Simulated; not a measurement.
# H4La2, a composed functional: a self-consistent calculation at fixed positions

Program: an electronic-structure code (development build), plane waves with its own PAW datasets. The cell is disordered. It was generated, and needn't be a real material.

## Input

Lengths are in Å, energies in eV and positions fractional. Keys for the starting density, mixing and convergence are left out.

```yaml
crystal:
  lattice:
    - [4.585824, -0.07441, -0.268012]
    - [0.709354, 4.748872, -0.299743]
    - [0.765936, -0.599628, 4.737908]
  atoms:
    - { symbol: H, position: [0.440856, 0.619894, 0.827548] }
    - { symbol: H, position: [0.240912, 0.43917, 0.671366] }
    - { symbol: H, position: [0.286189, 0.887347, 0.90163] }
    - { symbol: H, position: [0.762523, 0.391738, 0.428058] }
    - { symbol: La, position: [0.427334, 0.846358, 0.380891] }
    - { symbol: La, position: [0.822157, 0.224061, 0.902051] }
kpoints:
  mp_grid: { grid: [4, 4, 4], shift: [0.0, 0.5, 0.0] }
magnetization:
  spin_polarized: false
scf:
  occupations: { method: fermi_dirac }
  lower_state_search: "off"
hamiltonian:
  pseudopotentials: { kind: paw }
  xc: { exchange: pbe, correlation: lyp }
basis:
  ecutwfc: 420
```

## Result

- Free energy: -12552.1034 eV per cell, -2092.0172 eV per atom (its zero depends on the PAW datasets)
- Energy extrapolated to zero smearing: -12552.0447 eV per cell
- Valence electrons: 26
- k-points at the start of the run: 32
- Spin: not polarised

Electrons near each atom are the smooth valence density's integral over a sphere (radii in Å: H 0.66, La 1.40). The spheres may overlap, only waves up to 11 Å⁻¹ are summed, and the values aren't ionic charges.

| Atom | Electrons |
|---|---|
| H 1 | 0.61 |
| H 2 | 0.59 |
| H 3 | 0.64 |
| H 4 | 0.63 |
| La 5 | 8.18 |
| La 6 | 8.19 |

Long-wave Fourier components of the smooth valence density, as its integral over the cell times exp(-iG·r), in electrons:

| h k l | d, Å | Re | Im |
|---|---|---|---|
| 0 0 1 | 4.736 | 0.44 | 1.01 |
| 0 1 0 | 4.692 | 3.47 | -0.84 |
| 1 0 0 | 4.515 | -3.87 | 1.93 |
| 0 1 -1 | 3.673 | -5.64 | -4.06 |
| 1 1 0 | 3.537 | 5.37 | -7.57 |
| 1 0 1 | 3.498 | 2.21 | 7.76 |
| 1 0 -1 | 3.078 | 5.33 | 0.44 |
| 0 1 1 | 3.073 | 4.00 | -6.28 |
| 1 -1 0 | 3.029 | -7.25 | 4.50 |
| 1 1 -1 | 2.880 | 5.76 | -1.31 |
| 1 -1 1 | 2.819 | -1.09 | 1.30 |
| 1 1 1 | 2.790 | 1.54 | 3.79 |
| 0 0 2 | 2.368 | 0.99 | 5.83 |
| 1 -1 -1 | 2.348 | 0.91 | -0.33 |

This state isn't known to be the ground state.
